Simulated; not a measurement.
# OCNH3, B3LYP: a self-consistent calculation at fixed positions

Program: an electronic-structure code (development build), plane waves with its own PAW datasets. The system is an isolated atom, molecule or cluster in a periodic box.

## Input

Lengths are in Å, energies in eV and positions fractional. Keys for the starting density, mixing and convergence are left out.

```yaml
crystal:
  lattice:
    - [11.265349, 0.0, 0.0]
    - [0.0, 10.478699, 0.0]
    - [0.0, 0.0, 11.910633]
  atoms:
    - { symbol: O, position: [0.520003591, 0.524750693, 0.616200854] }
    - { symbol: C, position: [0.478067922, 0.50636975, 0.536075697] }
    - { symbol: "N", position: [0.526642976, 0.56375399, 0.432829825] }
    - { symbol: H, position: [0.405783308, 0.43624601, 0.534435206] }
    - { symbol: H, position: [0.456908022, 0.547446115, 0.383799146] }
    - { symbol: H, position: [0.594216692, 0.51239265, 0.391306462] }
kpoints:
  mp_grid: { grid: [1, 1, 1], shift: [0, 0, 0] }
magnetization:
  spin_polarized: false
scf:
  occupations: { method: fixed }
hamiltonian:
  pseudopotentials: { kind: paw }
  xc: b3lyp
basis:
  ecutwfc: 420
```

## Result

- Free energy: -1253.7751 eV per cell, -208.9625 eV per atom (its zero depends on the PAW datasets)
- Valence electrons: 18
- k-points at the start of the run: 1
- Spin: not polarised

Electrons near each atom are the smooth valence density's integral over a sphere (radii in Å: O 0.95, C 1.06, N 1.02, H 0.66). The spheres may overlap, only waves up to 11 Å⁻¹ are summed, and the values aren't ionic charges.

| Atom | Electrons |
|---|---|
| O 1 | 6.22 |
| C 2 | 5.84 |
| N 3 | 5.44 |
| H 4 | 0.88 |
| H 5 | 1.03 |
| H 6 | 0.88 |

Long-wave Fourier components of the smooth valence density, as its integral over the cell times exp(-iG·r), in electrons:

| h k l | d, Å | Re | Im |
|---|---|---|---|
| 0 0 1 | 11.911 | -15.0 | 1.93 |
| 1 0 0 | 11.265 | -17.0 | 0.87 |
| 0 1 0 | 10.479 | -16.7 | 3.10 |
| 1 0 1 | 8.184 | 14.3 | -2.49 |
| 1 0 -1 | 8.184 | 13.9 | 1.36 |
| 0 1 1 | 7.867 | 14.3 | -4.55 |
| 0 1 -1 | 7.867 | 13.4 | -0.50 |
| 1 1 0 | 7.673 | 15.1 | -3.80 |
| 1 -1 0 | 7.673 | 16.4 | 2.20 |
| 1 1 1 | 6.450 | -13.0 | 4.99 |
| 1 1 -1 | 6.450 | -12.0 | 0.94 |
| 1 -1 1 | 6.450 | -13.4 | 0.07 |
| 1 -1 -1 | 6.450 | -13.9 | -3.96 |
| 0 0 2 | 5.955 | 7.67 | -2.37 |

This state isn't known to be the ground state.
